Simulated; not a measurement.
# Ru2Zn6, BLYP with spin-orbit coupling: a self-consistent calculation at fixed positions

Program: an electronic-structure code (development build), plane waves with its own PAW datasets. The cell is strained, with displaced atoms. It was generated, and needn't be a real material.

## Input

Lengths are in Å, energies in eV and positions fractional. Keys for the starting density, mixing and convergence are left out.

```yaml
crystal:
  lattice:
    - [-0.087775, 3.728417, -0.054818]
    - [3.818114, -0.087775, -0.043795]
    - [1.95552, 1.933412, -7.791016]
  atoms:
    - { symbol: Ru, position: [0.130785, 0.118751, 0.762788], spin: 2, spin_axis: [0.23669, 0.23401, -0.94298] }
    - { symbol: Ru, position: [0.883854, 0.881522, 0.236088], spin: 2, spin_axis: [0.23669, 0.23401, -0.94298] }
    - { symbol: Zn, position: [0.500036, 0.988889, 0.003745] }
    - { symbol: Zn, position: [0.001355, 0.498346, 0.995453] }
    - { symbol: Zn, position: [0.750055, 0.246081, 0.503573] }
    - { symbol: Zn, position: [0.250361, 0.755197, 0.500332] }
    - { symbol: Zn, position: [0.635465, 0.646963, 0.743964] }
    - { symbol: Zn, position: [0.370349, 0.387914, 0.254474] }
kpoints:
  mp_grid: { grid: [5, 5, 3], shift: [0.5, 0.5, 0.0] }
magnetization:
  noncollinear: true
  spin_orbit: true
scf:
  occupations: { method: fermi_dirac }
hamiltonian:
  pseudopotentials: { kind: paw_fr }
  xc: blyp
basis:
  ecutwfc: 420
```

## Result

- Free energy: -31759.6657 eV per cell, -3969.9582 eV per atom (its zero depends on the PAW datasets)
- Energy extrapolated to zero smearing: -31759.6129 eV per cell
- Valence electrons: 104
- k-points at the start of the run: 75
- Spin: spinor wavefunctions, with every site's spin moment under 0.01 μB

Electrons near each atom are the smooth valence density's integral over a sphere (radii in Å: Ru 1.40, Zn 1.40). The spheres may overlap, only waves up to 11 Å⁻¹ are summed, and the values aren't ionic charges.

| Atom | Electrons |
|---|---|
| Ru 1 | 15.22 |
| Ru 2 | 15.21 |
| Zn 3 | 11.67 |
| Zn 4 | 11.64 |
| Zn 5 | 11.54 |
| Zn 6 | 11.54 |
| Zn 7 | 11.57 |
| Zn 8 | 11.55 |

Long-wave Fourier components of the smooth valence density, as the integral over the cell of the density times exp(-iG·r), in electrons:

| h k l | d, Å | Re | Im |
|---|---|---|---|
| 0 0 1 | 7.737 | 1.70 | 0.34 |
| 0 0 2 | 3.869 | -4.12 | -0.73 |
| 0 1 1 | 3.724 | 3.49 | 1.51 |
| 0 1 0 | 3.683 | 4.57 | 1.95 |
| 1 0 1 | 3.646 | 3.69 | -0.15 |
| 1 0 0 | 3.596 | 3.60 | -0.59 |
| 0 1 2 | 3.103 | 0.49 | -1.73 |
| 1 0 2 | 3.064 | 1.04 | 1.17 |
| 0 1 -1 | 3.032 | -0.06 | -0.47 |
| 1 0 -1 | 2.977 | 0.73 | -0.19 |
| 1 -1 0 | 2.730 | 1.56 | 1.32 |
| 1 1 1 | 2.604 | 1.00 | -2.95 |
| 0 0 3 | 2.579 | -2.69 | 0.66 |
| 1 -1 1 | 2.578 | 1.67 | 0.40 |

This state isn't known to be the ground state.
